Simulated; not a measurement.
# IrSe, r2SCAN0: a self-consistent calculation at fixed positions

Program: an electronic-structure code (development build), plane waves with its own PAW datasets. The cell is a known structure type with other elements put in, at an estimated volume. It was generated, and needn't be a real material.

## Input

Lengths are in Å, energies in eV and positions fractional. Keys for the starting density, mixing and convergence are left out.

```yaml
crystal:
  lattice:
    - [0.0, 2.555063, 2.555063]
    - [2.555063, 0.0, 2.555063]
    - [2.555063, 2.555063, 0.0]
  atoms:
    - { symbol: Ir, position: [0.0, 0.0, 0.0] }
    - { symbol: Se, position: [0.5, 0.5, 0.5] }
kpoints:
  mp_grid: { grid: [4, 4, 4], shift: [0, 0, 0] }
magnetization:
  spin_polarized: false
scf:
  occupations: { method: fermi_dirac }
hamiltonian:
  pseudopotentials: { kind: paw }
  xc: r2scan0
basis:
  ecutwfc: 500
```

## Result

The hybrid ran on the mesh above. Its free energy and density were then corrected to a 6×6×6 mesh, by adding the change that an r2SCAN run showed between the two meshes.

- Free energy: -17421.5607 eV per cell, -8710.7803 eV per atom (its zero depends on the PAW datasets)
- Valence electrons: 33
- k-points at the start of the run: 8
- Spin: not polarised

Electrons near each atom are the smooth valence density's integral over a sphere (radii in Å: Ir 1.40, Se 1.40). The spheres may overlap, only waves up to 11 Å⁻¹ are summed, and the values aren't ionic charges.

| Atom | Electrons |
|---|---|
| Ir 1 | 16.14 |
| Se 2 | 15.38 |

Long-wave Fourier components of the smooth valence density, as its integral over the cell times exp(-iG·r), in electrons:

| h k l | d, Å | Re | Im |
|---|---|---|---|
| 0 0 1 | 2.950 | -0.86 | 0.00 |
| 0 1 0 | 2.950 | -0.86 | 0.00 |
| 1 0 0 | 2.950 | -0.86 | 0.00 |
| 1 1 1 | 2.950 | -0.86 | 0.00 |
| 0 1 1 | 2.555 | 18.0 | 0.00 |
| 1 0 1 | 2.555 | 18.0 | 0.00 |
| 1 1 0 | 2.555 | 18.0 | 0.00 |
| 0 1 -1 | 1.807 | 11.7 | 0.00 |
| 1 0 -1 | 1.807 | 11.7 | 0.00 |
| 1 1 2 | 1.807 | 11.7 | 0.00 |
| 1 2 1 | 1.807 | 11.7 | 0.00 |
| 1 -1 0 | 1.807 | 11.7 | 0.00 |
| 2 1 1 | 1.807 | 11.7 | 0.00 |
| 0 1 2 | 1.541 | -2.71 | 0.00 |

This state isn't known to be the ground state.
